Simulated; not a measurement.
# CeIn3, r2SCAN: a self-consistent calculation at fixed positions

Program: an electronic-structure code (development build), plane waves with its own PAW datasets. The cell is strained, with displaced atoms. It was generated, and needn't be a real material.

## Input

Lengths are in Å, energies in eV and positions fractional. Keys for the starting density, mixing and convergence are left out.

```yaml
crystal:
  lattice:
    - [4.722882, -0.059558, 0.093652]
    - [-0.059558, 4.59445, 0.086578]
    - [0.093652, 0.086578, 4.69898]
  atoms:
    - { symbol: Ce, position: [0.058157, 0.976574, 0.984079] }
    - { symbol: In, position: [0.015843, 0.485256, 0.485741] }
    - { symbol: In, position: [0.461032, 0.049554, 0.533658] }
    - { symbol: In, position: [0.568826, 0.549194, 0.992787] }
kpoints:
  mp_grid: { grid: [4, 4, 4], shift: [0.0, 0.5, 0.5] }
magnetization:
  spin_polarized: true
scf:
  occupations: { method: fermi_dirac }
hamiltonian:
  pseudopotentials: { kind: paw }
  xc: r2scan
basis:
  ecutwfc: 500
```

## Result

- Free energy: -23426.5357 eV per cell, -5856.6339 eV per atom (its zero depends on the PAW datasets)
- Energy extrapolated to zero smearing: -23426.4875 eV per cell
- Valence electrons: 51
- k-points at the start of the run: 32
- Spin: collinear
- Total spin moment of the cell: about 1.0 μB

Electrons near each atom are the smooth valence density's integral over a sphere (radii in Å: Ce 1.40, In 1.40). The spheres may overlap, only waves up to 11 Å⁻¹ are summed, and the values aren't ionic charges. The spin moments are the program's own, from other spheres that don't overlap.

| Atom | Electrons | Spin moment, μB |
|---|---|---|
| Ce 1 | 9.44 | 0.86 |
| In 2 | 11.52 | 0.00 |
| In 3 | 11.55 | 0.01 |
| In 4 | 11.51 | 0.01 |

Long-wave Fourier components of the smooth valence density, as its integral over the cell times exp(-iG·r), in electrons:

| h k l | d, Å | Re | Im |
|---|---|---|---|
| 1 0 0 | 4.719 | -1.60 | -2.05 |
| 0 0 1 | 4.694 | -2.07 | 2.48 |
| 0 1 0 | 4.591 | -2.39 | 0.21 |
| 1 0 1 | 3.397 | -2.47 | 2.09 |
| 0 1 1 | 3.346 | -1.84 | 9.15 |
| 1 -1 0 | 3.335 | -2.31 | -6.44 |
| 1 0 -1 | 3.262 | -3.37 | 6.52 |
| 1 1 0 | 3.248 | -5.25 | -5.99 |
| 0 1 -1 | 3.221 | -2.49 | 3.84 |
| 1 1 1 | 2.742 | 22.7 | -6.23 |
| 1 -1 1 | 2.720 | 23.6 | -0.41 |
| 1 -1 -1 | 2.717 | 21.3 | -0.43 |
| 1 1 -1 | 2.605 | 20.8 | -5.38 |
| 2 0 0 | 2.359 | 16.7 | -4.64 |

This state isn't known to be the ground state. An open f shell has many self-consistent states, and a run often ends in a higher one.
